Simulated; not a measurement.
# HfLi2F6, PBE: a self-consistent calculation at fixed positions

Program: an electronic-structure code (development build), plane waves with its own PAW datasets. The cell is a slab in vacuum. It was generated, and needn't be a real material.

## Input

Lengths are in Å, energies in eV and positions fractional. Keys for the starting density, mixing and convergence are left out.

```yaml
crystal:
  lattice:
    - [4.962128, 0.0, 0.0]
    - [2.487596, -4.316467, 0.0]
    - [0.0, 0.0, 17.42526]
  atoms:
    - { symbol: Hf, position: [0.996798, 0.003835, 0.03334] }
    - { symbol: Li, position: [0.316194, 0.314856, 0.170933] }
    - { symbol: Li, position: [0.659363, 0.647445, 0.167997] }
    - { symbol: F, position: [0.301695, 0.004604, 0.097947] }
    - { symbol: F, position: [0.01023, 0.645111, 0.104751] }
    - { symbol: F, position: [0.654513, 0.332386, 0.100516] }
    - { symbol: F, position: [0.328402, 0.651779, 0.235287] }
    - { symbol: F, position: [0.972468, 0.315801, 0.230591] }
    - { symbol: F, position: [0.656054, 0.99032, 0.230165] }
kpoints:
  mp_grid: { grid: [4, 4, 1], shift: [0.5, 0.0, 0.0] }
magnetization:
  spin_polarized: false
scf:
  occupations: { method: fermi_dirac }
  lower_state_search: "off"
hamiltonian:
  pseudopotentials: { kind: paw }
  xc: pbe
basis:
  ecutwfc: 420
```

## Result

- Free energy: -20981.4160 eV per cell, -2331.2684 eV per atom (its zero depends on the PAW datasets)
- Energy extrapolated to zero smearing: -20981.2672 eV per cell
- Valence electrons: 74
- k-points at the start of the run: 8
- Spin: not polarised

Electrons near each atom are the smooth valence density's integral over a sphere (radii in Å: Hf 1.40, Li 1.40, F 0.96). The spheres may overlap, only waves up to 11 Å⁻¹ are summed, and the values aren't ionic charges.

| Atom | Electrons |
|---|---|
| Hf 1 | 23.90 |
| Li 2 | 3.53 |
| Li 3 | 3.51 |
| F 4 | 6.74 |
| F 5 | 6.67 |
| F 6 | 6.69 |
| F 7 | 6.49 |
| F 8 | 6.51 |
| F 9 | 6.51 |

Long-wave Fourier components of the smooth valence density, as its integral over the cell times exp(-iG·r), in electrons:

| h k l | d, Å | Re | Im |
|---|---|---|---|
| 0 0 1 | 17.425 | 46.6 | -43.7 |
| 0 0 2 | 8.713 | 4.99 | -38.3 |
| 0 0 3 | 5.808 | 0.26 | -12.7 |
| 0 0 4 | 4.356 | 13.3 | -13.7 |
| 0 1 0 | 4.316 | 17.8 | -1.68 |
| 1 1 0 | 4.305 | 19.8 | -1.02 |
| 1 0 0 | 4.299 | 19.0 | -0.14 |
| 0 1 1 | 4.190 | 17.6 | -3.27 |
| 0 1 -1 | 4.190 | 19.3 | 0.51 |
| 1 1 1 | 4.179 | 18.6 | -4.16 |
| 1 1 -1 | 4.179 | 19.8 | 2.86 |
| 1 0 1 | 4.174 | 19.5 | -3.16 |
| 1 0 -1 | 4.174 | 19.3 | 2.42 |
| 0 1 2 | 3.868 | 17.9 | -6.25 |

This state isn't known to be the ground state.
